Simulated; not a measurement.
# SeNa2, PBE: a self-consistent calculation at fixed positions

Program: an electronic-structure code (development build), plane waves with its own PAW datasets. The cell is a known structure type with other elements put in, at an estimated volume. It was generated, and needn't be a real material.

## Input

Lengths are in Å, energies in eV and positions fractional. Keys for the starting density, mixing and convergence are left out.

```yaml
crystal:
  lattice:
    - [0.0, 3.412462, 3.412462]
    - [3.412462, 0.0, 3.412462]
    - [3.412462, 3.412462, 0.0]
  atoms:
    - { symbol: Se, position: [0.0, 0.0, 0.0] }
    - { symbol: Na, position: [0.25, 0.25, 0.25] }
    - { symbol: Na, position: [0.75, 0.75, 0.75] }
kpoints:
  mp_grid: { grid: [5, 5, 5], shift: [0.0, 0.0, 0.0] }
magnetization:
  spin_polarized: false
scf:
  occupations: { method: fermi_dirac, width: 0.0652 }
  lower_state_search: "off"
hamiltonian:
  pseudopotentials: { kind: paw }
  xc: pbe
basis:
  ecutwfc: 420
```

## Result

- Free energy: -8445.1286 eV per cell, -2815.0429 eV per atom (its zero depends on the PAW datasets)
- Energy extrapolated to zero smearing: -8445.1286 eV per cell
- Valence electrons: 34
- k-points at the start of the run: 10
- Spin: not polarised

Electrons near each atom are the smooth valence density's integral over a sphere (radii in Å: Se 1.40, Na 1.40). The spheres may overlap, only waves up to 11 Å⁻¹ are summed, and the values aren't ionic charges.

| Atom | Electrons |
|---|---|
| Se 1 | 15.06 |
| Na 2 | 8.25 |
| Na 3 | 8.25 |

Long-wave Fourier components of the smooth valence density, as its integral over the cell times exp(-iG·r), in electrons:

| h k l | d, Å | Re | Im |
|---|---|---|---|
| 0 0 1 | 3.940 | 12.8 | 0.00 |
| 0 1 0 | 3.940 | 12.8 | 0.00 |
| 1 0 0 | 3.940 | 12.8 | 0.00 |
| 1 1 1 | 3.940 | 12.8 | 0.00 |
| 0 1 1 | 3.413 | -2.11 | 0.00 |
| 1 0 1 | 3.413 | -2.11 | 0.00 |
| 1 1 0 | 3.413 | -2.11 | 0.00 |
| 1 1 2 | 2.413 | 21.2 | 0.00 |
| 1 2 1 | 2.413 | 21.2 | 0.00 |
| 1 -1 0 | 2.413 | 21.2 | 0.00 |
| 2 1 1 | 2.413 | 21.2 | 0.00 |
| 0 1 -1 | 2.413 | 21.2 | 0.00 |
| 1 0 -1 | 2.413 | 21.2 | 0.00 |
| 0 1 2 | 2.058 | 7.90 | 0.00 |

This state isn't known to be the ground state.
